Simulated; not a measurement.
# InLiF2, PBE: a self-consistent calculation at fixed positions

Program: an electronic-structure code (development build), plane waves with its own PAW datasets. The cell is a known structure type with other elements put in, then strained and with its atoms displaced. It was generated, and needn't be a real material.

## Input

Lengths are in Å, energies in eV and positions fractional. Keys for the starting density, mixing and convergence are left out.

```yaml
crystal:
  lattice:
    - [-0.007523, 3.091132, 3.05985]
    - [3.054256, 0.035089, 3.017238]
    - [3.072343, 3.066608, 0.017002]
  atoms:
    - { symbol: In, position: [0.908608, 0.042701, 0.99151] }
    - { symbol: Li, position: [0.509798, 0.498645, 0.517975] }
    - { symbol: F, position: [0.224837, 0.320072, 0.237369] }
    - { symbol: F, position: [0.706393, 0.727098, 0.803172] }
kpoints:
  mp_grid: { grid: [5, 5, 5], shift: [0.5, 0.5, 0.0] }
magnetization:
  spin_polarized: false
scf:
  occupations: { method: fermi_dirac }
  lower_state_search: "off"
hamiltonian:
  pseudopotentials: { kind: paw }
  xc: pbe
basis:
  ecutwfc: 420
```

## Result

- Free energy: -7420.6882 eV per cell, -1855.1720 eV per atom (its zero depends on the PAW datasets)
- Energy extrapolated to zero smearing: -7420.6881 eV per cell
- Valence electrons: 30
- k-points at the start of the run: 63
- Spin: not polarised

Electrons near each atom are the smooth valence density's integral over a sphere (radii in Å: In 1.40, Li 1.40, F 0.96). The spheres may overlap, only waves up to 11 Å⁻¹ are summed, and the values aren't ionic charges.

| Atom | Electrons |
|---|---|
| In 1 | 11.36 |
| Li 2 | 2.40 |
| F 3 | 6.66 |
| F 4 | 6.66 |

Long-wave Fourier components of the smooth valence density, as its integral over the cell times exp(-iG·r), in electrons:

| h k l | d, Å | Re | Im |
|---|---|---|---|
| 1 0 0 | 3.554 | 4.66 | 4.65 |
| 1 1 1 | 3.542 | 7.86 | 3.24 |
| 0 0 1 | 3.515 | 9.06 | 0.35 |
| 0 1 0 | 3.488 | 2.94 | -1.76 |
| 0 1 1 | 3.067 | -1.37 | 1.21 |
| 1 0 1 | 3.061 | -2.98 | 3.19 |
| 1 1 0 | 3.030 | -1.33 | 1.48 |
| 2 1 1 | 2.175 | 13.1 | 5.28 |
| 1 1 2 | 2.170 | 14.9 | 0.12 |
| 1 0 -1 | 2.164 | 14.0 | 5.53 |
| 1 -1 0 | 2.163 | 13.0 | 6.85 |
| 1 2 1 | 2.146 | 14.4 | -1.35 |
| 0 1 -1 | 2.132 | 14.0 | -1.62 |
| 2 1 2 | 1.855 | 1.05 | 4.03 |

This state isn't known to be the ground state.
